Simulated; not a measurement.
# Tl6Mg6, PBE: a self-consistent calculation at fixed positions

Program: an electronic-structure code (development build), plane waves with its own PAW datasets. The cell is a slab in vacuum. It was generated, and needn't be a real material.

## Input

Lengths are in Å, energies in eV and positions fractional. Keys for the starting density, mixing and convergence are left out.

```yaml
crystal:
  lattice:
    - [3.667097, 0.0, 0.0]
    - [-0.046113, -5.160004, 0.0]
    - [0.0, 0.0, 30.30339396]
  atoms:
    - { symbol: Tl, position: [0.944511, 0.221198, 0.28049663] }
    - { symbol: Tl, position: [0.040308, 0.712365, 0.36941277] }
    - { symbol: Tl, position: [0.9681, 0.155233, 0.4609797] }
    - { symbol: Tl, position: [0.999982, 0.736758, 0.54283128] }
    - { symbol: Tl, position: [0.94076, 0.151294, 0.62995818] }
    - { symbol: Tl, position: [0.946334, 0.69628, 0.71950337] }
    - { symbol: Mg, position: [0.503322, 0.784056, 0.28271506] }
    - { symbol: Mg, position: [0.52961, 0.231373, 0.37636585] }
    - { symbol: Mg, position: [0.455821, 0.71914, 0.46130458] }
    - { symbol: Mg, position: [0.525556, 0.173992, 0.54220222] }
    - { symbol: Mg, position: [0.466089, 0.657941, 0.61923393] }
    - { symbol: Mg, position: [0.544039, 0.188044, 0.71692025] }
kpoints:
  mp_grid: { grid: [5, 4, 1], shift: [0.5, 0.0, 0.0] }
magnetization:
  spin_polarized: false
scf:
  occupations: { method: gaussian, width: 0.2196 }
  lower_state_search: "off"
hamiltonian:
  pseudopotentials: { kind: paw }
  xc: pbe
efield:
  axis: 3
  dipole_correction: true
basis:
  ecutwfc: 420
```

## Result

- Free energy: -80206.5740 eV per cell, -6683.8812 eV per atom (its zero depends on the PAW datasets)
- Energy extrapolated to zero smearing: -80206.5077 eV per cell
- Valence electrons: 138
- k-points at the start of the run: 11
- Spin: not polarised

Electrons near each atom are the smooth valence density's integral over a sphere (radii in Å: Tl 1.40, Mg 1.40). The spheres may overlap, only waves up to 11 Å⁻¹ are summed, and the values aren't ionic charges.

| Atom | Electrons |
|---|---|
| Tl 1 | 11.28 |
| Tl 2 | 11.31 |
| Tl 3 | 11.38 |
| Tl 4 | 11.40 |
| Tl 5 | 11.33 |
| Tl 6 | 11.25 |
| Mg 7 | 8.78 |
| Mg 8 | 8.77 |
| Mg 9 | 8.84 |
| Mg 10 | 8.86 |
| Mg 11 | 8.80 |
| Mg 12 | 8.77 |

Long-wave Fourier components of the smooth valence density, as its integral over the cell times exp(-iG·r), in electrons:

| h k l | d, Å | Re | Im |
|---|---|---|---|
| 0 0 1 | 30.303 | -85.2 | 0.27 |
| 0 0 2 | 15.152 | -3.05 | -0.93 |
| 0 0 3 | 10.101 | 24.5 | 1.76 |
| 0 0 4 | 7.576 | 9.47 | -2.15 |
| 0 0 5 | 6.061 | -18.0 | 1.65 |
| 0 1 0 | 5.160 | 10.6 | 2.83 |
| 0 1 1 | 5.087 | -9.12 | -4.40 |
| 0 1 -1 | 5.087 | -5.70 | -0.95 |
| 0 0 6 | 5.051 | -10.7 | -0.26 |
| 0 1 2 | 4.885 | 2.16 | 1.40 |
| 0 1 -2 | 4.885 | 2.78 | 3.14 |
| 0 1 3 | 4.595 | -1.70 | 1.66 |
| 0 1 -3 | 4.595 | -3.27 | -5.10 |
| 0 0 7 | 4.329 | 16.6 | -1.64 |

This state isn't known to be the ground state.
